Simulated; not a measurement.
# Ag2Ga2S4, r2SCAN: a self-consistent calculation at fixed positions

Program: an electronic-structure code (development build), plane waves with its own PAW datasets. The cell is a known structure type with other elements put in, then strained and with its atoms displaced. It was generated, and needn't be a real material.

## Input

Lengths are in Å, energies in eV and positions fractional. Keys for the starting density, mixing and convergence are left out.

```yaml
crystal:
  lattice:
    - [-0.005568, 5.805728, -0.047587]
    - [5.754338, -0.005568, -0.224074]
    - [3.078464, 2.94342, -5.398446]
  atoms:
    - { symbol: Ag, position: [0.992515, 0.025802, 0.990926] }
    - { symbol: Ag, position: [0.734641, 0.248731, 0.480442] }
    - { symbol: Ga, position: [0.495164, 0.485813, 0.0256] }
    - { symbol: Ga, position: [0.212316, 0.779722, 0.511752] }
    - { symbol: S, position: [0.367612, 0.386704, 0.750204] }
    - { symbol: S, position: [0.594128, 0.143989, 0.273273] }
    - { symbol: S, position: [0.901348, 0.862472, 0.713871] }
    - { symbol: S, position: [0.144316, 0.625236, 0.262614] }
kpoints:
  mp_grid: { grid: [4, 4, 4], shift: [0.0, 0.5, 0.5] }
magnetization:
  spin_polarized: false
scf:
  occupations: { method: fermi_dirac, width: 0.0298 }
  lower_state_search: "off"
hamiltonian:
  pseudopotentials: { kind: paw }
  xc: r2scan
basis:
  ecutwfc: 500
```

## Result

- Free energy: -26414.8065 eV per cell, -3301.8508 eV per atom (its zero depends on the PAW datasets)
- Energy extrapolated to zero smearing: -26414.8065 eV per cell
- Valence electrons: 88
- k-points at the start of the run: 32
- Spin: not polarised

Electrons near each atom are the smooth valence density's integral over a sphere (radii in Å: Ag 1.40, Ga 1.40, S 1.32). The spheres may overlap, only waves up to 11 Å⁻¹ are summed, and the values aren't ionic charges.

| Atom | Electrons |
|---|---|
| Ag 1 | 18.08 |
| Ag 2 | 18.25 |
| Ga 3 | 12.02 |
| Ga 4 | 12.41 |
| S 5 | 5.37 |
| S 6 | 5.61 |
| S 7 | 5.64 |
| S 8 | 5.34 |

Long-wave Fourier components of the smooth valence density, as the integral over the cell of the density times exp(-iG·r), in electrons:

| h k l | d, Å | Re | Im |
|---|---|---|---|
| 0 0 1 | 5.250 | -2.09 | -2.06 |
| 0 1 1 | 5.211 | -1.34 | 3.85 |
| 1 0 1 | 5.116 | 6.22 | -1.05 |
| 1 0 0 | 5.045 | 5.89 | 4.01 |
| 0 1 0 | 4.880 | 6.20 | -8.75 |
| 1 -1 0 | 4.088 | 0.72 | -4.28 |
| 1 1 1 | 4.076 | 0.33 | -5.93 |
| 1 1 2 | 3.329 | 44.5 | -10.2 |
| 1 -1 -1 | 3.296 | 44.5 | -4.53 |
| 1 -1 1 | 3.159 | 42.9 | 18.7 |
| 1 1 0 | 3.120 | 44.6 | 12.6 |
| 0 1 2 | 3.097 | 12.4 | -3.05 |
| 1 0 2 | 3.020 | 1.43 | 7.49 |
| 1 0 -1 | 2.976 | 0.61 | -7.26 |

This state isn't known to be the ground state.
